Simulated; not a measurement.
# Be8Ge2, PBE: a self-consistent calculation at fixed positions

Program: an electronic-structure code (development build), plane waves with its own PAW datasets. The cell is a known structure type with other elements put in, at an estimated volume. It was generated, and needn't be a real material.

## Input

Lengths are in Å, energies in eV and positions fractional. Keys for the starting density, mixing and convergence are left out.

```yaml
crystal:
  lattice:
    - [3.724411, 0.0, 0.0]
    - [0.0, 3.724411, 0.0]
    - [0.0, 0.0, 7.793737]
  atoms:
    - { symbol: Be, position: [0.0, 0.0, 0.0] }
    - { symbol: Be, position: [0.5, 0.5, 0.0] }
    - { symbol: Be, position: [0.0, 0.5, 0.481] }
    - { symbol: Be, position: [0.5, 0.0, 0.519] }
    - { symbol: Ge, position: [0.0, 0.5, 0.169] }
    - { symbol: Ge, position: [0.5, 0.0, 0.831] }
    - { symbol: Be, position: [0.0, 0.0, 0.304] }
    - { symbol: Be, position: [0.5, 0.5, 0.304] }
    - { symbol: Be, position: [0.5, 0.5, 0.696] }
    - { symbol: Be, position: [0.0, 0.0, 0.696] }
kpoints:
  mp_grid: { grid: [5, 5, 3], shift: [0.5, 0.5, 0.5] }
magnetization:
  spin_polarized: false
scf:
  occupations: { method: fermi_dirac, width: 0.0184 }
  lower_state_search: "off"
hamiltonian:
  pseudopotentials: { kind: paw }
  xc: pbe
basis:
  ecutwfc: 420
```

## Result

- Free energy: -9326.8530 eV per cell, -932.6853 eV per atom (its zero depends on the PAW datasets)
- Energy extrapolated to zero smearing: -9326.8492 eV per cell
- Valence electrons: 44
- k-points at the start of the run: 12
- Spin: not polarised

Electrons near each atom are the smooth valence density's integral over a sphere (radii in Å: Be 1.31, Ge 1.40). The spheres may overlap, only waves up to 11 Å⁻¹ are summed, and the values aren't ionic charges.

| Atom | Electrons |
|---|---|
| Be 1 | 2.15 |
| Be 2 | 2.15 |
| Be 3 | 1.91 |
| Be 4 | 1.91 |
| Ge 5 | 13.77 |
| Ge 6 | 13.77 |
| Be 7 | 2.18 |
| Be 8 | 2.18 |
| Be 9 | 2.18 |
| Be 10 | 2.18 |

Long-wave Fourier components of the smooth valence density, as its integral over the cell times exp(-iG·r), in electrons:

| h k l | d, Å | Re | Im |
|---|---|---|---|
| 0 0 1 | 7.794 | 10.5 | 0.00 |
| 0 0 2 | 3.897 | -10.8 | 0.00 |
| 0 1 1 | 3.360 | 0.00 | 18.2 |
| 0 1 -1 | 3.360 | 0.00 | -18.2 |
| 1 0 1 | 3.360 | 0.00 | -18.2 |
| 1 0 -1 | 3.360 | 0.00 | 18.2 |
| 0 1 2 | 2.692 | 0.00 | 15.3 |
| 0 1 -2 | 2.692 | 0.00 | -15.3 |
| 1 0 2 | 2.692 | 0.00 | -15.3 |
| 1 0 -2 | 2.692 | 0.00 | 15.3 |
| 1 1 0 | 2.634 | -16.4 | 0.00 |
| 1 -1 0 | 2.634 | -16.4 | 0.00 |
| 0 0 3 | 2.598 | -16.5 | 0.00 |
| 1 1 1 | 2.495 | -7.65 | 0.00 |

This state isn't known to be the ground state.
